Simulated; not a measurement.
# Ti2O4, r2SCANh: a self-consistent calculation at fixed positions

Program: an electronic-structure code (development build), plane waves with its own PAW datasets. The cell is strained, with displaced atoms. It was generated, and needn't be a real material.

## Input

Lengths are in Å, energies in eV and positions fractional. Keys for the starting density, mixing and convergence are left out.

```yaml
crystal:
  lattice:
    - [-1.87387076, 1.89685338, 4.76623419]
    - [1.92402179, -1.85121797, 4.76802904]
    - [1.9011781, 1.87852531, -4.74809519]
  atoms:
    - { symbol: Ti, position: [0.9727432, 0.97940699, 0.97162092], spin: 1.0 }
    - { symbol: Ti, position: [0.730276, 0.22607325, 0.45842678], spin: 1.0 }
    - { symbol: O, position: [0.20257801, 0.18334559, 0.02567316] }
    - { symbol: O, position: [0.92502308, 0.41712079, 0.48349992] }
    - { symbol: O, position: [0.59756272, 0.07510619, 0.49633269] }
    - { symbol: O, position: [0.86390363, 0.82948121, 0.0367409] }
kpoints:
  mp_grid: { grid: [3, 3, 4], shift: [0, 0, 0] }
magnetization:
  spin_polarized: true
scf:
  occupations: { method: fermi_dirac }
hamiltonian:
  pseudopotentials: { kind: paw }
  xc: r2scanh
basis:
  ecutwfc: 500
```

## Result

The hybrid ran on the mesh above. Its free energy and density were then corrected to a 5×5×7 mesh, by adding the change that an r2SCAN run showed between the two meshes.

- Free energy: -7283.8057 eV per cell, -1213.9676 eV per atom (its zero depends on the PAW datasets)
- Valence electrons: 48
- k-points at the start of the run: 19
- Spin: collinear, with every site's spin moment under 0.01 μB

Electrons near each atom are the smooth valence density's integral over a sphere (radii in Å: Ti 1.40, O 0.95). The spheres may overlap, only waves up to 11 Å⁻¹ are summed, and the values aren't ionic charges.

| Atom | Electrons |
|---|---|
| Ti 1 | 13.05 |
| Ti 2 | 13.65 |
| O 3 | 5.91 |
| O 4 | 5.95 |
| O 5 | 6.10 |
| O 6 | 6.09 |

Long-wave Fourier components of the smooth valence density, as its integral over the cell times exp(-iG·r), in electrons:

| h k l | d, Å | Re | Im |
|---|---|---|---|
| 1 1 -1 | 4.767 | -0.73 | 0.68 |
| 0 1 0 | 3.562 | 13.6 | -11.9 |
| 1 0 -1 | 3.537 | 10.7 | -12.8 |
| 1 0 0 | 3.521 | 12.0 | 13.3 |
| 0 1 -1 | 3.498 | 13.0 | 12.4 |
| 0 0 1 | 2.706 | -0.05 | -2.76 |
| 1 -1 0 | 2.668 | -0.10 | -0.15 |
| 1 2 -1 | 2.457 | -3.54 | 0.35 |
| 2 1 -1 | 2.442 | 0.45 | 5.56 |
| 2 1 -2 | 2.432 | -2.90 | -0.42 |
| 1 2 -2 | 2.420 | -1.11 | 1.41 |
| 2 2 -2 | 2.383 | 6.11 | 2.45 |
| 1 1 0 | 2.368 | 3.23 | 4.60 |
| 1 1 -2 | 2.339 | 2.51 | -1.67 |

This state isn't known to be the ground state. A hybrid can settle in a wrong state on a partly filled d or f shell, so these values are doubtful.
